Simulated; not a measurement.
# Rb4N4Te4, r2SCAN with spin-orbit coupling: a self-consistent calculation at fixed positions

Program: an electronic-structure code (development build), plane waves with its own PAW datasets. The cell is a known structure type with other elements put in, at an estimated volume. It was generated, and needn't be a real material.

## Input

Lengths are in Å, energies in eV and positions fractional. Keys for the starting density, mixing and convergence are left out.

```yaml
crystal:
  lattice:
    - [6.314027, 0.0, 0.0]
    - [0.0, 4.273281, 0.0]
    - [0.0, 0.0, 13.060557]
  atoms:
    - { symbol: Rb, position: [0.37413, 0.25, 0.65349] }
    - { symbol: Rb, position: [0.12587, 0.75, 0.15349] }
    - { symbol: Rb, position: [0.87413, 0.25, 0.84651] }
    - { symbol: Rb, position: [0.62587, 0.75, 0.34651] }
    - { symbol: "N", position: [0.92535, 0.25, 0.53337] }
    - { symbol: "N", position: [0.57465, 0.75, 0.03337] }
    - { symbol: "N", position: [0.42535, 0.25, 0.96663] }
    - { symbol: "N", position: [0.07465, 0.75, 0.46663] }
    - { symbol: Te, position: [0.17383, 0.25, 0.3779] }
    - { symbol: Te, position: [0.32617, 0.75, 0.8779] }
    - { symbol: Te, position: [0.67383, 0.25, 0.1221] }
    - { symbol: Te, position: [0.82617, 0.75, 0.6221] }
kpoints:
  mp_grid: { grid: [3, 4, 2], shift: [0.0, 0.5, 0.0] }
magnetization:
  noncollinear: true
  spin_orbit: true
scf:
  occupations: { method: fermi_dirac, width: 0.0699 }
hamiltonian:
  pseudopotentials: { kind: paw_fr }
  xc: r2scan
total_charge: 2
basis:
  ecutwfc: 500
```

## Result

- Free energy: -42571.5309 eV per cell, -3547.6276 eV per atom (its zero depends on the PAW datasets)
- Energy extrapolated to zero smearing: -42571.4523 eV per cell
- Valence electrons: 118
- k-points at the start of the run: 8
- Spin: spinor wavefunctions, with every site's spin moment under 0.01 μB

Electrons near each atom are the smooth valence density's integral over a sphere (radii in Å: Rb 1.40, N 1.02, Te 1.40). The spheres may overlap, only waves up to 11 Å⁻¹ are summed, and the values aren't ionic charges.

| Atom | Electrons |
|---|---|
| Rb 1 | 7.44 |
| Rb 2 | 7.44 |
| Rb 3 | 7.44 |
| Rb 4 | 7.44 |
| N 5 | 4.30 |
| N 6 | 4.30 |
| N 7 | 4.30 |
| N 8 | 4.30 |
| Te 9 | 13.84 |
| Te 10 | 13.84 |
| Te 11 | 13.84 |
| Te 12 | 13.84 |

Long-wave Fourier components of the smooth valence density, as its integral over the cell times exp(-iG·r), in electrons:

| h k l | d, Å | Re | Im |
|---|---|---|---|
| 0 0 2 | 6.530 | 8.87 | 0.00 |
| 1 0 1 | 5.685 | -22.4 | 0.00 |
| 1 0 -1 | 5.685 | -22.4 | 0.00 |
| 1 0 2 | 4.539 | 30.2 | 0.00 |
| 1 0 -2 | 4.539 | -30.2 | 0.00 |
| 0 1 1 | 4.061 | -10.3 | 0.00 |
| 0 1 -1 | 4.061 | 10.3 | 0.00 |
| 1 0 3 | 3.584 | -11.1 | 0.00 |
| 1 0 -3 | 3.584 | -11.1 | 0.00 |
| 1 1 1 | 3.416 | 27.8 | 0.00 |
| 1 1 -1 | 3.416 | 27.8 | 0.00 |
| 1 -1 1 | 3.416 | -27.8 | 0.00 |
| 1 -1 -1 | 3.416 | -27.8 | 0.00 |
| 0 0 4 | 3.265 | -44.5 | 0.00 |

A later search on this cell and these settings reached a lower state, so the state above isn't the ground state.
